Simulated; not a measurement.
# Ag2Mg4Pr, PBE: a self-consistent calculation at fixed positions

Program: an electronic-structure code (development build), plane waves with its own PAW datasets. The cell is a crystal's, with a point defect. It was generated, and needn't be a real material.

## Input

Lengths are in Å, energies in eV and positions fractional. Keys for the starting density, mixing and convergence are left out.

```yaml
crystal:
  lattice:
    - [-3.880156, 6.871625, 3.538544]
    - [3.934638, -0.009435, 3.611898]
    - [3.92109, 3.454223, 0.004114]
  atoms:
    - { symbol: Ag, position: [0.032941, 0.013905, 0.011861] }
    - { symbol: Ag, position: [0.495772, 0.508917, 0.984044] }
    - { symbol: Mg, position: [0.130106, 0.420784, 0.237622] }
    - { symbol: Mg, position: [0.603548, 0.92525, 0.217103] }
    - { symbol: Mg, position: [0.38039, 0.144456, 0.724648] }
    - { symbol: Mg, position: [0.881074, 0.580963, 0.759812] }
    - { symbol: Pr, position: [0.725204, 0.220618, 0.479105] }
kpoints:
  mp_grid: { grid: [2, 4, 4], shift: [0.0, 0.5, 0.5] }
magnetization:
  spin_polarized: false
scf:
  occupations: { method: fermi_dirac }
  lower_state_search: "off"
hamiltonian:
  pseudopotentials: { kind: paw }
  xc: pbe
basis:
  ecutwfc: 420
```

## Result

- Free energy: -29809.3124 eV per cell, -4258.4732 eV per atom (its zero depends on the PAW datasets)
- Energy extrapolated to zero smearing: -29809.0014 eV per cell
- Valence electrons: 91
- k-points at the start of the run: 16
- Spin: not polarised

Electrons near each atom are the smooth valence density's integral over a sphere (radii in Å: Ag 1.40, Mg 1.40, Pr 1.40). The spheres may overlap, only waves up to 11 Å⁻¹ are summed, and the values aren't ionic charges.

| Atom | Electrons |
|---|---|
| Ag 1 | 17.93 |
| Ag 2 | 17.98 |
| Mg 3 | 8.73 |
| Mg 4 | 8.91 |
| Mg 5 | 8.83 |
| Mg 6 | 8.83 |
| Pr 7 | 10.48 |

Long-wave Fourier components of the smooth valence density, as its integral over the cell times exp(-iG·r), in electrons:

| h k l | d, Å | Re | Im |
|---|---|---|---|
| 1 0 0 | 8.330 | -3.19 | 5.96 |
| 0 1 1 | 4.636 | -1.08 | 4.59 |
| 0 1 0 | 4.368 | -0.42 | -11.3 |
| 1 0 1 | 4.227 | 1.18 | -11.3 |
| 1 -1 0 | 4.221 | 14.9 | -1.01 |
| 1 1 1 | 4.204 | 25.5 | -8.26 |
| 0 0 1 | 4.203 | 23.9 | -0.60 |
| 2 0 0 | 4.165 | 24.3 | -7.56 |
| 1 -1 -1 | 3.914 | 6.27 | -2.89 |
| 1 1 0 | 3.591 | 4.63 | 0.94 |
| 2 0 1 | 3.447 | 2.89 | -4.71 |
| 1 0 -1 | 3.408 | 1.52 | -6.38 |
| 2 -1 0 | 3.359 | 0.25 | -15.0 |
| 2 1 1 | 3.236 | 4.44 | -14.8 |

This state isn't known to be the ground state.
